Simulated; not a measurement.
# Tm2Te2, PBE: a self-consistent calculation at fixed positions

Program: an electronic-structure code (development build), plane waves with its own PAW datasets. The cell is a known structure type with other elements put in, then strained and with its atoms displaced. It was generated, and needn't be a real material.

## Input

Lengths are in Å, energies in eV and positions fractional. Keys for the starting density, mixing and convergence are left out.

```yaml
crystal:
  lattice:
    - [4.123386, 0.037352, 0.020123]
    - [-2.029346, 3.600102, 0.03263]
    - [0.030795, 0.075439, 6.210593]
  atoms:
    - { symbol: Tm, position: [0.999756, 0.005276, 0.001937] }
    - { symbol: Tm, position: [0.000767, 0.993094, 0.476301] }
    - { symbol: Te, position: [0.35499, 0.645349, 0.255939] }
    - { symbol: Te, position: [0.669628, 0.324191, 0.774307] }
kpoints:
  mp_grid: { grid: [5, 5, 3], shift: [0.5, 0.5, 0.5] }
magnetization:
  spin_polarized: false
scf:
  occupations: { method: fermi_dirac }
  lower_state_search: "off"
hamiltonian:
  pseudopotentials: { kind: paw }
  xc: pbe
basis:
  ecutwfc: 420
```

## Result

- Free energy: -39785.8536 eV per cell, -9946.4634 eV per atom (its zero depends on the PAW datasets)
- Energy extrapolated to zero smearing: -39785.5182 eV per cell
- Valence electrons: 78
- k-points at the start of the run: 38
- Spin: not polarised

Electrons near each atom are the smooth valence density's integral over a sphere (radii in Å: Tm 1.40, Te 1.40). The spheres may overlap, only waves up to 11 Å⁻¹ are summed, and the values aren't ionic charges.

| Atom | Electrons |
|---|---|
| Tm 1 | 21.28 |
| Tm 2 | 21.20 |
| Te 3 | 14.55 |
| Te 4 | 14.47 |

Long-wave Fourier components of the smooth valence density, as the integral over the cell of the density times exp(-iG·r), in electrons:

| h k l | d, Å | Re | Im |
|---|---|---|---|
| 0 0 1 | 6.209 | 1.84 | -3.46 |
| 0 1 0 | 3.618 | 23.2 | -0.94 |
| 1 0 0 | 3.610 | 22.9 | 0.87 |
| 1 -1 0 | 3.555 | 25.8 | 1.34 |
| 0 1 1 | 3.159 | 16.4 | -3.87 |
| 1 0 1 | 3.148 | -16.6 | 0.41 |
| 0 0 2 | 3.104 | 12.4 | 8.02 |
| 0 1 -1 | 3.094 | -16.5 | -1.86 |
| 1 0 -1 | 3.094 | 15.7 | 2.99 |
| 1 -1 -1 | 3.090 | -17.7 | 5.34 |
| 1 -1 1 | 3.080 | 16.6 | -5.82 |
| 0 1 2 | 2.384 | 35.6 | 2.88 |
| 1 0 2 | 2.378 | 32.9 | 1.85 |
| 1 -1 -2 | 2.342 | 30.3 | -3.69 |

This state isn't known to be the ground state. Spin polarisation was switched off, and a magnetic state may lie much lower.
